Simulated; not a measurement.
# Br6SnRb2, r2SCAN with spin-orbit coupling: a self-consistent calculation at fixed positions

Program: an electronic-structure code (development build), plane waves with its own PAW datasets. The cell is a known structure type with other elements put in, then strained and with its atoms displaced. It was generated, and needn't be a real material.

## Input

Lengths are in Å, energies in eV and positions fractional. Keys for the starting density, mixing and convergence are left out.

```yaml
crystal:
  lattice:
    - [0.134547, 5.167058, 5.38476]
    - [5.452716, 0.071396, 5.447911]
    - [5.426067, 5.203561, 0.098044]
  atoms:
    - { symbol: Br, position: [0.775791, 0.28201, 0.19894] }
    - { symbol: Br, position: [0.268802, 0.739103, 0.248881] }
    - { symbol: Br, position: [0.245142, 0.755027, 0.748907] }
    - { symbol: Br, position: [0.745662, 0.257264, 0.756963] }
    - { symbol: Br, position: [0.264909, 0.237659, 0.754705] }
    - { symbol: Br, position: [0.722976, 0.763342, 0.252092] }
    - { symbol: Sn, position: [0.559196, 0.489893, 0.490159] }
    - { symbol: Rb, position: [0.256997, 0.271622, 0.246555] }
    - { symbol: Rb, position: [0.763367, 0.768758, 0.750229] }
kpoints:
  mp_grid: { grid: [3, 3, 3], shift: [0.5, 0.0, 0.0] }
magnetization:
  noncollinear: true
  spin_orbit: true
scf:
  occupations: { method: methfessel_paxton, width: 0.1103 }
hamiltonian:
  pseudopotentials: { kind: paw_fr }
  xc: r2scan
basis:
  ecutwfc: 500
```

## Result

- Free energy: -29324.3336 eV per cell, -3258.2593 eV per atom (its zero depends on the PAW datasets)
- Energy extrapolated to zero smearing: -29324.3336 eV per cell
- Valence electrons: 74
- k-points at the start of the run: 14
- Spin: spinor wavefunctions, with every site's spin moment under 0.01 μB

Electrons near each atom are the smooth valence density's integral over a sphere (radii in Å: Br 1.40, Sn 1.40, Rb 1.40). The spheres may overlap, only waves up to 11 Å⁻¹ are summed, and the values aren't ionic charges.

| Atom | Electrons |
|---|---|
| Br 1 | 6.08 |
| Br 2 | 6.08 |
| Br 3 | 6.08 |
| Br 4 | 6.19 |
| Br 5 | 6.06 |
| Br 6 | 6.20 |
| Sn 7 | 12.22 |
| Rb 8 | 7.44 |
| Rb 9 | 7.44 |

Long-wave Fourier components of the smooth valence density, as the integral over the cell of the density times exp(-iG·r), in electrons:

| h k l | d, Å | Re | Im |
|---|---|---|---|
| 1 1 1 | 6.227 | -12.7 | 2.70 |
| 0 1 0 | 6.114 | -12.6 | -0.54 |
| 0 0 1 | 6.080 | -9.43 | -0.39 |
| 1 0 0 | 6.024 | -11.9 | 3.80 |
| 0 1 1 | 5.370 | 8.41 | 2.16 |
| 1 1 0 | 5.365 | 7.91 | -3.52 |
| 1 0 1 | 5.149 | 7.81 | -0.83 |
| 1 2 1 | 3.853 | 11.3 | -4.34 |
| 1 1 2 | 3.755 | 11.6 | -4.21 |
| 1 0 -1 | 3.740 | 11.3 | -3.66 |
| 2 1 1 | 3.727 | 9.93 | -8.29 |
| 0 1 -1 | 3.704 | 11.1 | -3.88 |
| 1 -1 0 | 3.679 | 10.8 | -2.98 |
| 1 2 2 | 3.272 | -7.95 | 0.95 |

This state isn't known to be the ground state.
